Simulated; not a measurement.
# F10Hf2VNa, PBE: a self-consistent calculation at fixed positions

Program: an electronic-structure code (development build), plane waves with its own PAW datasets. The cell is a crystal's, with a point defect. It was generated, and needn't be a real material.

## Input

Lengths are in Å, energies in eV and positions fractional. Keys for the starting density, mixing and convergence are left out.

```yaml
crystal:
  lattice:
    - [4.471313, 3.308896, 0.018254]
    - [4.446686, -3.275723, -0.008462]
    - [3.326, -0.01506, -6.744517]
  atoms:
    - { symbol: F, position: [0.252229, 0.244241, 0.908942], spin: 0.0 }
    - { symbol: F, position: [0.696616, 0.766518, 0.120938], spin: 0.0 }
    - { symbol: Hf, position: [0.499788, 0.508892, 0.777951], spin: 0.0 }
    - { symbol: Hf, position: [0.516016, 0.49128, 0.222379], spin: 0.0 }
    - { symbol: V, position: [0.998791, 0.002368, 0.503833], spin: 2.0 }
    - { symbol: F, position: [0.496167, 0.478708, 0.506415], spin: 0.0 }
    - { symbol: F, position: [0.195752, 0.799726, 0.302783], spin: 0.0 }
    - { symbol: F, position: [0.783624, 0.176276, 0.317296], spin: 0.0 }
    - { symbol: F, position: [0.807036, 0.21474, 0.701453], spin: 0.0 }
    - { symbol: F, position: [0.327335, 0.661829, 0.999711], spin: 0.0 }
    - { symbol: F, position: [0.695937, 0.315419, 0.984925], spin: 0.0 }
    - { symbol: Na, position: [0.98261, 0.994836, 0.997529], spin: 0.0 }
    - { symbol: F, position: [0.254942, 0.286575, 0.329596], spin: 0.0 }
    - { symbol: F, position: [0.72351, 0.745044, 0.652548], spin: 0.0 }
kpoints:
  mp_grid: { grid: [4, 4, 3], shift: [0.5, 0.0, 0.5] }
magnetization:
  spin_polarized: true
scf:
  occupations: { method: fermi_dirac }
hamiltonian:
  pseudopotentials: { kind: paw }
  xc: pbe
total_charge: 1
basis:
  ecutwfc: 420
```

## Result

- Free energy: -43948.6812 eV per cell, -3139.1915 eV per atom (its zero depends on the PAW datasets)
- Energy extrapolated to zero smearing: -43948.6220 eV per cell
- Valence electrons: 143
- k-points at the start of the run: 24
- Spin: collinear
- Total spin moment of the cell: about 3.0 μB

Electrons near each atom are the smooth valence density's integral over a sphere (radii in Å: F 0.96, Hf 1.40, V 1.40, Na 1.40). The spheres may overlap, only waves up to 11 Å⁻¹ are summed, and the values aren't ionic charges. The spin moments are the program's own, from other spheres that don't overlap.

| Atom | Electrons | Spin moment, μB |
|---|---|---|
| F 1 | 6.71 | 0.00 |
| F 2 | 6.81 | 0.00 |
| Hf 3 | 24.61 | 0.02 |
| Hf 4 | 24.75 | 0.00 |
| V 5 | 12.06 | 1.99 |
| F 6 | 6.76 | 0.01 |
| F 7 | 6.73 | 0.01 |
| F 8 | 6.77 | 0.02 |
| F 9 | 6.75 | 0.01 |
| F 10 | 6.83 | 0.00 |
| F 11 | 6.81 | 0.00 |
| Na 12 | 8.68 | 0.00 |
| F 13 | 6.80 | 0.00 |
| F 14 | 6.82 | 0.00 |

Long-wave Fourier components of the smooth valence density, as its integral over the cell times exp(-iG·r), in electrons:

| h k l | d, Å | Re | Im |
|---|---|---|---|
| 0 0 1 | 6.748 | 8.05 | -6.31 |
| 1 0 0 | 5.110 | -34.5 | 9.14 |
| 0 1 0 | 5.059 | -31.8 | -7.15 |
| 1 0 1 | 4.753 | -19.0 | -2.97 |
| 0 1 1 | 4.750 | -8.20 | -0.94 |
| 1 1 1 | 4.397 | 5.14 | -5.33 |
| 1 1 0 | 4.001 | 69.1 | -0.37 |
| 1 0 -1 | 3.622 | -3.32 | -1.62 |
| 0 1 -1 | 3.587 | -10.9 | 3.83 |
| 1 1 2 | 3.432 | -17.6 | 8.61 |
| 0 0 2 | 3.374 | -17.1 | 4.10 |
| 1 -1 0 | 3.292 | 59.0 | 6.68 |
| 0 1 2 | 3.271 | 54.0 | 2.44 |
| 1 0 2 | 3.259 | 58.3 | -2.36 |

This state isn't known to be the ground state.
